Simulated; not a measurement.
# CsS6Nb, PBEsol with spin-orbit coupling: a self-consistent calculation at fixed positions

Program: an electronic-structure code (development build), plane waves with its own PAW datasets. The cell is a known structure type with other elements put in, then strained and with its atoms displaced. It was generated, and needn't be a real material.

## Input

Lengths are in Å, energies in eV and positions fractional. Keys for the starting density, mixing and convergence are left out.

```yaml
crystal:
  lattice:
    - [4.560761, 2.709284, 3.089298]
    - [-4.551876, 2.686823, 3.095202]
    - [-0.01501, -5.363231, 3.064812]
  atoms:
    - { symbol: Cs, position: [0.005008, 0.014631, 0.003766] }
    - { symbol: S, position: [0.207788, 0.582679, 0.306369] }
    - { symbol: S, position: [0.301159, 0.202914, 0.59109] }
    - { symbol: S, position: [0.582962, 0.310107, 0.20694] }
    - { symbol: S, position: [0.779019, 0.41724, 0.703006] }
    - { symbol: S, position: [0.692435, 0.799647, 0.415575] }
    - { symbol: S, position: [0.410687, 0.689404, 0.787246] }
    - { symbol: Nb, position: [0.49468, 0.498291, 0.489024], spin: 1, spin_axis: [-0.00243, -0.86823, 0.49615] }
kpoints:
  mp_grid: { grid: [3, 3, 3], shift: [0.0, 0.0, 0.0] }
magnetization:
  noncollinear: true
  spin_orbit: true
scf:
  occupations: { method: fermi_dirac }
hamiltonian:
  pseudopotentials: { kind: paw_fr }
  xc: pbesol
basis:
  ecutwfc: 420
```

## Result

- Free energy: -15393.0901 eV per cell, -1924.1363 eV per atom (its zero depends on the PAW datasets)
- Energy extrapolated to zero smearing: -15392.9353 eV per cell
- Valence electrons: 58
- k-points at the start of the run: 27
- Spin: spinor wavefunctions, with every site's spin moment under 0.01 μB

Electrons near each atom are the smooth valence density's integral over a sphere (radii in Å: Cs 1.40, S 1.32, Nb 1.40). The spheres may overlap, only waves up to 11 Å⁻¹ are summed, and the values aren't ionic charges.

| Atom | Electrons |
|---|---|
| Cs 1 | 6.68 |
| S 2 | 5.33 |
| S 3 | 5.14 |
| S 4 | 5.30 |
| S 5 | 5.22 |
| S 6 | 5.16 |
| S 7 | 5.18 |
| Nb 8 | 12.70 |

Long-wave Fourier components of the smooth valence density, as its integral over the cell times exp(-iG·r), in electrons:

| h k l | d, Å | Re | Im |
|---|---|---|---|
| 0 0 1 | 6.056 | -13.2 | -0.61 |
| 1 0 0 | 6.036 | -13.7 | -0.70 |
| 0 1 0 | 6.028 | -13.4 | -0.76 |
| 1 0 -1 | 4.639 | 14.4 | 0.02 |
| 0 1 -1 | 4.619 | 13.7 | -1.21 |
| 1 -1 0 | 4.556 | 14.5 | 0.46 |
| 1 1 0 | 4.023 | 14.1 | -0.05 |
| 0 1 1 | 3.994 | 13.4 | -0.17 |
| 1 0 1 | 3.985 | 13.8 | 0.65 |
| 1 1 -1 | 3.704 | -7.63 | -0.50 |
| 1 -1 -1 | 3.649 | -7.85 | 0.17 |
| 1 -1 1 | 3.633 | -7.03 | -0.81 |
| 1 1 1 | 3.083 | 9.05 | -1.12 |
| 0 0 2 | 3.028 | 3.51 | 0.81 |

This state isn't known to be the ground state.
